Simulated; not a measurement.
# Na2As4In2K4, PBE: a self-consistent calculation at fixed positions

Program: an electronic-structure code (development build), plane waves with its own PAW datasets. The cell matches entry 8104488 of the Crystallography Open Database, at 1.022 times its volume per atom.

## Input

Lengths are in Å, energies in eV and positions fractional. Keys for the starting density, mixing and convergence are left out.

```yaml
crystal:
  lattice:
    - [0.0, 0.0, 6.832673]
    - [6.820585, 0.0, 0.0]
    - [3.410293, 7.700092, -3.416337]
  atoms:
    - { symbol: Na, position: [0.25, 0.0, 0.0] }
    - { symbol: Na, position: [0.75, 0.0, 0.0] }
    - { symbol: As, position: [0.60102, 0.61508, 0.20204] }
    - { symbol: As, position: [0.39898, 0.38492, 0.79796] }
    - { symbol: As, position: [0.89898, 0.81712, 0.79796] }
    - { symbol: As, position: [0.10102, 0.18288, 0.20204] }
    - { symbol: In, position: [0.75, 0.5, 1.0] }
    - { symbol: In, position: [0.25, 0.5, 0.0] }
    - { symbol: K, position: [0.8239, 0.41513, 0.6478] }
    - { symbol: K, position: [0.1761, 0.58487, 0.3522] }
    - { symbol: K, position: [0.6761, 0.06293, 0.3522] }
    - { symbol: K, position: [0.3239, 0.93707, 0.6478] }
kpoints:
  mp_grid: { grid: [3, 3, 3], shift: [0.0, 0.0, 0.5] }
magnetization:
  spin_polarized: false
scf:
  occupations: { method: fermi_dirac }
  lower_state_search: "off"
hamiltonian:
  pseudopotentials: { kind: paw }
  xc: pbe
basis:
  ecutwfc: 420
```

## Result

- Free energy: -39750.1838 eV per cell, -3312.5153 eV per atom (its zero depends on the PAW datasets)
- Energy extrapolated to zero smearing: -39750.1826 eV per cell
- Valence electrons: 140
- k-points at the start of the run: 8
- Spin: not polarised

Electrons near each atom are the smooth valence density's integral over a sphere (radii in Å: Na 1.40, As 1.40, In 1.40, K 1.40). The spheres may overlap, only waves up to 11 Å⁻¹ are summed, and the values aren't ionic charges.

| Atom | Electrons |
|---|---|
| Na 1 | 8.32 |
| Na 2 | 8.32 |
| As 3 | 14.01 |
| As 4 | 14.01 |
| As 5 | 14.01 |
| As 6 | 14.01 |
| In 7 | 11.46 |
| In 8 | 11.46 |
| K 9 | 7.83 |
| K 10 | 7.83 |
| K 11 | 7.83 |
| K 12 | 7.83 |

Long-wave Fourier components of the smooth valence density, as its integral over the cell times exp(-iG·r), in electrons:

| h k l | d, Å | Re | Im |
|---|---|---|---|
| 0 0 1 | 7.700 | 38.1 | 0.00 |
| 0 1 0 | 6.236 | -14.4 | 0.00 |
| 0 1 1 | 6.236 | -14.4 | 0.00 |
| 0 1 2 | 4.101 | -2.05 | 0.00 |
| 0 1 -1 | 4.101 | -2.05 | 0.00 |
| 1 1 1 | 4.090 | -24.9 | 0.00 |
| 1 1 -1 | 4.090 | 24.9 | 0.00 |
| 1 -1 0 | 4.090 | 24.9 | 0.00 |
| 1 -1 -2 | 4.090 | -24.9 | 0.00 |
| 0 0 2 | 3.850 | -12.8 | 0.00 |
| 2 0 -1 | 3.416 | 35.8 | 0.00 |
| 0 2 1 | 3.410 | -31.3 | 0.00 |
| 2 0 0 | 3.123 | -29.5 | 0.00 |
| 2 0 -2 | 3.123 | -29.5 | 0.00 |

This state isn't known to be the ground state.
